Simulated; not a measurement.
# LuPd3Cr2, PBE: a self-consistent calculation at fixed positions

Program: an electronic-structure code (development build), plane waves with its own PAW datasets. The cell is a stack of two films. It was generated, and needn't be a real material.

## Input

Lengths are in Å, energies in eV and positions fractional. Keys for the starting density, mixing and convergence are left out.

```yaml
crystal:
  lattice:
    - [3.184448, -0.002054, -0.002204]
    - [-0.002146, 3.312392, 0.026652]
    - [-0.007192, 0.083207, 10.486331]
  atoms:
    - { symbol: Lu, position: [0.56362, 0.87837, 0.09201] }
    - { symbol: Pd, position: [0.045393, 0.429788, 0.284771] }
    - { symbol: Cr, position: [0.997764, 0.808805, 0.494122] }
    - { symbol: Cr, position: [0.89998, 0.868951, 0.761107] }
    - { symbol: Pd, position: [0.563841, 0.378165, 0.652811] }
    - { symbol: Pd, position: [0.463985, 0.355682, 0.880944] }
kpoints:
  mp_grid: { grid: [6, 5, 2], shift: [0.0, 0.5, 0.5] }
magnetization:
  spin_polarized: false
scf:
  occupations: { method: fermi_dirac }
  lower_state_search: "off"
hamiltonian:
  pseudopotentials: { kind: paw }
  xc: pbe
basis:
  ecutwfc: 420
```

## Result

- Free energy: -42403.3311 eV per cell, -7067.2218 eV per atom (its zero depends on the PAW datasets)
- Energy extrapolated to zero smearing: -42403.1601 eV per cell
- Valence electrons: 107
- k-points at the start of the run: 30
- Spin: not polarised

Electrons near each atom are the smooth valence density's integral over a sphere (radii in Å: Lu 1.40, Pd 1.40, Cr 1.40). The spheres may overlap, only waves up to 11 Å⁻¹ are summed, and the values aren't ionic charges.

| Atom | Electrons |
|---|---|
| Lu 1 | 22.92 |
| Pd 2 | 17.15 |
| Cr 3 | 12.97 |
| Cr 4 | 13.74 |
| Pd 5 | 17.67 |
| Pd 6 | 17.55 |

Long-wave Fourier components of the smooth valence density, as its integral over the cell times exp(-iG·r), in electrons:

| h k l | d, Å | Re | Im |
|---|---|---|---|
| 0 0 1 | 10.485 | 6.61 | 8.85 |
| 0 0 2 | 5.243 | -9.41 | -9.71 |
| 0 0 3 | 3.495 | -2.96 | -5.64 |
| 0 1 0 | 3.312 | -4.67 | 5.22 |
| 1 0 0 | 3.184 | -10.2 | 11.4 |
| 0 1 1 | 3.173 | 17.8 | -1.37 |
| 0 1 -1 | 3.144 | 1.33 | 2.67 |
| 1 0 -1 | 3.048 | -19.8 | 13.7 |
| 1 0 1 | 3.046 | -34.0 | -9.65 |
| 0 1 2 | 2.821 | 25.7 | -0.78 |
| 0 1 -2 | 2.780 | 0.69 | 25.6 |
| 1 0 -2 | 2.723 | -23.6 | -19.6 |
| 1 0 2 | 2.720 | 1.56 | 16.9 |
| 0 0 4 | 2.621 | -5.51 | -12.4 |

This state isn't known to be the ground state.
